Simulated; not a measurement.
# Pt4In2Sr4, r2SCAN +U: a self-consistent calculation at fixed positions

Program: an electronic-structure code (development build), plane waves with its own PAW datasets. The cell is strained, with displaced atoms. It was generated, and needn't be a real material.

## Input

Lengths are in Å, energies in eV and positions fractional. Keys for the starting density, mixing and convergence are left out.

```yaml
crystal:
  lattice:
    - [5.090782, 3.03833, -0.003274]
    - [5.11224, -3.075113, -0.001685]
    - [1.883693, -0.004633, -8.250831]
  atoms:
    - { symbol: Pt, position: [0.26777, 0.011275, 0.996947] }
    - { symbol: Pt, position: [0.001885, 0.720102, 0.504719] }
    - { symbol: Pt, position: [0.728793, 0.000178, 0.000761] }
    - { symbol: Pt, position: [0.993598, 0.269346, 0.499139] }
    - { symbol: In, position: [0.129763, 0.868487, 0.743579] }
    - { symbol: In, position: [0.868071, 0.133731, 0.248293] }
    - { symbol: Sr, position: [0.492315, 0.212658, 0.643624] }
    - { symbol: Sr, position: [0.799641, 0.498637, 0.846902] }
    - { symbol: Sr, position: [0.513377, 0.794415, 0.34459] }
    - { symbol: Sr, position: [0.208769, 0.503668, 0.14019] }
kpoints:
  mp_grid: { grid: [4, 4, 3], shift: [0.5, 0.5, 0.0] }
magnetization:
  spin_polarized: false
scf:
  occupations: { method: methfessel_paxton, width: 0.0151 }
  lower_state_search: "off"
hamiltonian:
  pseudopotentials: { kind: paw }
  xc: r2scan
  hubbard:
    projectors: all-electron-ortho-atomic
    sites: [{ species: Pt, l: d, u_eff: 3.14 }]
basis:
  ecutwfc: 500
```

## Result

- Free energy: -75596.8785 eV per cell, -7559.6879 eV per atom (its zero depends on the PAW datasets)
- Energy extrapolated to zero smearing: -75596.8785 eV per cell
- Valence electrons: 138
- k-points at the start of the run: 24
- Spin: not polarised

Electrons near each atom are the smooth valence density's integral over a sphere (radii in Å: Pt 1.40, In 1.40, Sr 1.40). The spheres may overlap, only waves up to 11 Å⁻¹ are summed, and the values aren't ionic charges.

| Atom | Electrons |
|---|---|
| Pt 1 | 17.05 |
| Pt 2 | 17.06 |
| Pt 3 | 17.06 |
| Pt 4 | 17.07 |
| In 5 | 11.55 |
| In 6 | 11.55 |
| Sr 7 | 8.03 |
| Sr 8 | 8.04 |
| Sr 9 | 8.03 |
| Sr 10 | 8.03 |

Eigenvalues of the Hubbard occupation matrices (for one spin):

- Pt 1 5d: 0.91 0.94 0.95 0.96 0.97
- Pt 2 5d: 0.91 0.94 0.95 0.96 0.97
- Pt 3 5d: 0.91 0.94 0.95 0.96 0.97
- Pt 4 5d: 0.91 0.94 0.95 0.96 0.97

Long-wave Fourier components of the smooth valence density, as its integral over the cell times exp(-iG·r), in electrons:

| h k l | d, Å | Re | Im |
|---|---|---|---|
| 0 0 1 | 8.250 | -0.10 | 0.69 |
| 0 1 0 | 5.225 | 29.2 | -1.34 |
| 1 0 0 | 5.192 | 30.8 | 0.65 |
| 1 1 0 | 4.973 | 3.90 | 0.25 |
| 1 1 1 | 4.753 | -1.14 | 0.26 |
| 0 1 1 | 4.667 | 18.6 | -1.19 |
| 1 0 1 | 4.646 | -17.2 | 0.40 |
| 0 1 -1 | 4.198 | 27.1 | -0.36 |
| 1 0 -1 | 4.179 | -27.3 | -1.66 |
| 0 0 2 | 4.125 | 29.0 | -1.81 |
| 1 1 -1 | 3.892 | -0.41 | 0.32 |
| 1 1 2 | 3.593 | -0.82 | 0.02 |
| 0 1 2 | 3.439 | 3.01 | -1.38 |
| 1 0 2 | 3.431 | 2.15 | -1.44 |

This state isn't known to be the ground state.
